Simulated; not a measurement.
# Ge2Se6, a composed functional: a self-consistent calculation at fixed positions

Program: an electronic-structure code (development build), plane waves with its own PAW datasets. The cell is a known structure type with other elements put in, at an estimated volume. It was generated, and needn't be a real material.

## Input

Lengths are in Å, energies in eV and positions fractional. Keys for the starting density, mixing and convergence are left out.

```yaml
crystal:
  lattice:
    - [3.921234, 2.263926, 3.682812]
    - [-3.921234, 2.263926, 3.682812]
    - [0.0, -4.527852, 3.682812]
  atoms:
    - { symbol: Ge, position: [0.269, 0.269, 0.269] }
    - { symbol: Ge, position: [0.731, 0.731, 0.731] }
    - { symbol: Se, position: [0.797, 0.252, 0.797] }
    - { symbol: Se, position: [0.797, 0.797, 0.252] }
    - { symbol: Se, position: [0.252, 0.797, 0.797] }
    - { symbol: Se, position: [0.203, 0.748, 0.203] }
    - { symbol: Se, position: [0.748, 0.203, 0.203] }
    - { symbol: Se, position: [0.203, 0.203, 0.748] }
kpoints:
  mp_grid: { grid: [3, 3, 3], shift: [0.5, 0.5, 0.5] }
magnetization:
  spin_polarized: false
scf:
  occupations: { method: fermi_dirac }
  lower_state_search: "off"
hamiltonian:
  pseudopotentials: { kind: paw }
  xc: { exchange: { b88: 0.1, rpw86: 0.9 }, correlation: lda }
total_charge: 1
basis:
  ecutwfc: 420
```

## Result

- Free energy: -41956.7414 eV per cell, -5244.5927 eV per atom (its zero depends on the PAW datasets)
- Energy extrapolated to zero smearing: -41956.6511 eV per cell
- Valence electrons: 123
- k-points at the start of the run: 6
- Spin: not polarised

Electrons near each atom are the smooth valence density's integral over a sphere (radii in Å: Ge 1.40, Se 1.40). The spheres may overlap, only waves up to 11 Å⁻¹ are summed, and the values aren't ionic charges.

| Atom | Electrons |
|---|---|
| Ge 1 | 12.43 |
| Ge 2 | 12.43 |
| Se 3 | 15.05 |
| Se 4 | 15.05 |
| Se 5 | 15.05 |
| Se 6 | 15.05 |
| Se 7 | 15.05 |
| Se 8 | 15.05 |

Long-wave Fourier components of the smooth valence density, as its integral over the cell times exp(-iG·r), in electrons:

| h k l | d, Å | Re | Im |
|---|---|---|---|
| 0 0 1 | 5.786 | 13.1 | 0.00 |
| 0 1 0 | 5.786 | 13.1 | 0.00 |
| 1 0 0 | 5.786 | 13.1 | 0.00 |
| 1 1 0 | 4.286 | 5.91 | 0.00 |
| 0 1 1 | 4.286 | 5.91 | 0.00 |
| 1 0 1 | 4.286 | 5.91 | 0.00 |
| 0 1 -1 | 3.921 | -1.19 | 0.00 |
| 1 0 -1 | 3.921 | -1.19 | 0.00 |
| 1 -1 0 | 3.921 | -1.19 | 0.00 |
| 1 1 1 | 3.683 | 48.5 | 0.00 |
| 1 1 -1 | 3.246 | -15.4 | 0.00 |
| 1 -1 1 | 3.246 | -15.4 | 0.00 |
| 1 -1 -1 | 3.246 | -15.4 | 0.00 |
| 0 0 2 | 2.893 | -74.8 | 0.00 |

This state isn't known to be the ground state.
